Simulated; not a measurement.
# Al2F6, revPBE with spin-orbit coupling: a self-consistent calculation at fixed positions

Program: an electronic-structure code (development build), plane waves with its own PAW datasets. The cell matches entry 1535571 of the Crystallography Open Database, at 0.996 times its volume per atom.

## Input

Lengths are in Å, energies in eV and positions fractional. Keys for the starting density, mixing and convergence are left out.

```yaml
crystal:
  lattice:
    - [2.45920234, 1.41982062, 4.14333703]
    - [-2.45920234, 1.41982062, 4.14333703]
    - [0.0, -2.83964125, 4.14333703]
  atoms:
    - { symbol: Al, position: [0.0, 0.0, 0.0] }
    - { symbol: F, position: [0.1752, 0.3241, 0.7497] }
    - { symbol: F, position: [0.7497, 0.1752, 0.3241] }
    - { symbol: F, position: [0.3241, 0.7497, 0.1752] }
    - { symbol: F, position: [0.8248, 0.6759, 0.2503] }
    - { symbol: F, position: [0.2503, 0.8248, 0.6759] }
    - { symbol: F, position: [0.6759, 0.2503, 0.8248] }
    - { symbol: Al, position: [0.5, 0.5, 0.5] }
kpoints:
  mp_grid: { grid: [5, 5, 5], shift: [0.0, 0.0, 0.0] }
magnetization:
  noncollinear: true
  spin_orbit: true
scf:
  occupations: { method: fermi_dirac, width: 0.0591 }
hamiltonian:
  pseudopotentials: { kind: paw_fr }
  xc: revpbe
basis:
  ecutwfc: 420
```

## Result

- Free energy: -5949.5414 eV per cell, -743.6927 eV per atom (its zero depends on the PAW datasets)
- Energy extrapolated to zero smearing: -5949.5414 eV per cell
- Valence electrons: 48
- k-points at the start of the run: 23
- Spin: spinor wavefunctions, with every site's spin moment under 0.01 μB

Electrons near each atom are the smooth valence density's integral over a sphere (radii in Å: Al 1.40, F 0.96). The spheres may overlap, only waves up to 11 Å⁻¹ are summed, and the values aren't ionic charges.

| Atom | Electrons |
|---|---|
| Al 1 | 4.84 |
| F 2 | 6.85 |
| F 3 | 6.85 |
| F 4 | 6.85 |
| F 5 | 6.85 |
| F 6 | 6.85 |
| F 7 | 6.85 |
| Al 8 | 4.75 |

Long-wave Fourier components of the smooth valence density, as the integral over the cell of the density times exp(-iG·r), in electrons:

| h k l | d, Å | Re | Im |
|---|---|---|---|
| 1 1 1 | 4.143 | 0.24 | 0.00 |
| 0 1 0 | 4.029 | 0.03 | 0.00 |
| 0 0 1 | 4.029 | 0.03 | 0.00 |
| 1 0 0 | 4.029 | 0.03 | 0.00 |
| 0 1 1 | 3.514 | 10.6 | 0.00 |
| 1 1 0 | 3.514 | 10.6 | 0.00 |
| 1 0 1 | 3.514 | 10.6 | 0.00 |
| 1 2 1 | 2.510 | -7.54 | 0.00 |
| 2 1 1 | 2.510 | -7.54 | 0.00 |
| 1 1 2 | 2.510 | -7.54 | 0.00 |
| 1 -1 0 | 2.459 | -11.4 | 0.00 |
| 0 1 -1 | 2.459 | -11.4 | 0.00 |
| 1 0 -1 | 2.459 | -11.4 | 0.00 |
| 2 2 1 | 2.147 | 0.07 | 0.00 |

This state isn't known to be the ground state.
